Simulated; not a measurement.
# Yb2, PBE: a self-consistent calculation at fixed positions

Program: an electronic-structure code (development build), plane waves with its own PAW datasets. The cell matches entry 1540221 of the Crystallography Open Database, at 0.971 times its volume per atom.

## Input

Lengths are in Å, energies in eV and positions fractional. Keys for the starting density, mixing and convergence are left out.

```yaml
crystal:
  lattice:
    - [1.921207, 3.327627, 0.0]
    - [-1.921207, 3.327627, 0.0]
    - [0.0, 0.0, 6.324204]
  atoms:
    - { symbol: Yb, position: [0.3333, 0.3334, 0.25] }
    - { symbol: Yb, position: [0.6666, 0.6667, 0.75] }
kpoints:
  mp_grid: { grid: [5, 5, 3], shift: [0.0, 0.0, 0.5] }
magnetization:
  spin_polarized: false
scf:
  occupations: { method: fermi_dirac }
  lower_state_search: "off"
hamiltonian:
  pseudopotentials: { kind: paw }
  xc: pbe
basis:
  ecutwfc: 420
```

## Result

- Free energy: -27590.0778 eV per cell, -13795.0389 eV per atom (its zero depends on the PAW datasets)
- Energy extrapolated to zero smearing: -27589.9953 eV per cell
- Valence electrons: 48
- k-points at the start of the run: 18
- Spin: not polarised

Electrons near each atom are the smooth valence density's integral over a sphere (radii in Å: Yb 1.40). The spheres may overlap, only waves up to 11 Å⁻¹ are summed, and the values aren't ionic charges.

| Atom | Electrons |
|---|---|
| Yb 1 | 21.95 |
| Yb 2 | 21.95 |

Long-wave Fourier components of the smooth valence density, as its integral over the cell times exp(-iG·r), in electrons:

| h k l | d, Å | Re | Im |
|---|---|---|---|
| 0 1 0 | 3.328 | -17.3 | 0.01 |
| 1 0 0 | 3.328 | -17.3 | -0.01 |
| 1 1 0 | 3.328 | -17.3 | 0.00 |
| 0 0 2 | 3.162 | -33.8 | 0.00 |
| 0 1 1 | 2.945 | -28.2 | 0.01 |
| 0 1 -1 | 2.945 | 28.2 | -0.01 |
| 1 0 1 | 2.945 | -28.2 | -0.01 |
| 1 0 -1 | 2.945 | 28.2 | 0.01 |
| 1 1 1 | 2.945 | 28.2 | 0.00 |
| 1 1 -1 | 2.945 | -28.2 | 0.00 |
| 0 1 2 | 2.292 | 13.7 | 0.00 |
| 0 1 -2 | 2.292 | 13.7 | 0.00 |
| 1 0 2 | 2.292 | 13.7 | 0.00 |
| 1 0 -2 | 2.292 | 13.7 | 0.00 |

This state isn't known to be the ground state.
